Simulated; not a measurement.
# PtI2Cl6, HSE06: a self-consistent calculation at fixed positions

Program: an electronic-structure code (development build), plane waves with its own PAW datasets. The cell is a known structure type with other elements put in, at an estimated volume. It was generated, and needn't be a real material.

## Input

Lengths are in Å, energies in eV and positions fractional. Keys for the starting density, mixing and convergence are left out.

```yaml
crystal:
  lattice:
    - [0.0, 5.087725, 5.087725]
    - [5.087725, 0.0, 5.087725]
    - [5.087725, 5.087725, 0.0]
  atoms:
    - { symbol: Pt, position: [0.0, 0.0, 0.0] }
    - { symbol: I, position: [0.25, 0.25, 0.25] }
    - { symbol: I, position: [0.75, 0.75, 0.75] }
    - { symbol: Cl, position: [0.77, 0.23, 0.23] }
    - { symbol: Cl, position: [0.23, 0.77, 0.23] }
    - { symbol: Cl, position: [0.23, 0.77, 0.77] }
    - { symbol: Cl, position: [0.77, 0.23, 0.77] }
    - { symbol: Cl, position: [0.23, 0.23, 0.77] }
    - { symbol: Cl, position: [0.77, 0.77, 0.23] }
kpoints:
  mp_grid: { grid: [2, 2, 2], shift: [0, 0, 0] }
magnetization:
  spin_polarized: false
scf:
  occupations: { method: fermi_dirac }
hamiltonian:
  pseudopotentials: { kind: paw }
  xc: hse06
basis:
  ecutwfc: 420
```

## Result

The hybrid ran on the mesh above. Its free energy and density were then corrected to a 3×3×3 mesh, by adding the change that a PBE run showed between the two meshes.

- Free energy: -34039.7660 eV per cell, -3782.1962 eV per atom (its zero depends on the PAW datasets)
- Valence electrons: 94
- k-points at the start of the run: 3
- Spin: not polarised

Electrons near each atom are the smooth valence density's integral over a sphere (radii in Å: Pt 1.40, I 1.40, Cl 1.28). The spheres may overlap, only waves up to 11 Å⁻¹ are summed, and the values aren't ionic charges.

| Atom | Electrons |
|---|---|
| Pt 1 | 17.06 |
| I 2 | 14.76 |
| I 3 | 14.76 |
| Cl 4 | 6.14 |
| Cl 5 | 6.14 |
| Cl 6 | 6.14 |
| Cl 7 | 6.14 |
| Cl 8 | 6.14 |
| Cl 9 | 6.14 |

Long-wave Fourier components of the smooth valence density, as its integral over the cell times exp(-iG·r), in electrons:

| h k l | d, Å | Re | Im |
|---|---|---|---|
| 0 0 1 | 5.875 | 19.8 | 0.00 |
| 0 1 0 | 5.875 | 19.8 | 0.00 |
| 1 0 0 | 5.875 | 19.8 | 0.00 |
| 1 1 1 | 5.875 | 19.8 | 0.00 |
| 0 1 1 | 5.088 | -1.62 | 0.00 |
| 1 0 1 | 5.088 | -1.62 | 0.00 |
| 1 1 0 | 5.088 | -1.62 | 0.00 |
| 1 2 1 | 3.598 | 27.0 | 0.00 |
| 2 1 1 | 3.598 | 27.0 | 0.00 |
| 0 1 -1 | 3.598 | 27.0 | 0.00 |
| 1 0 -1 | 3.598 | 27.0 | 0.00 |
| 1 1 2 | 3.598 | 27.0 | 0.00 |
| 1 -1 0 | 3.598 | 27.0 | 0.00 |
| 0 1 2 | 3.068 | 10.0 | 0.00 |

This state isn't known to be the ground state.
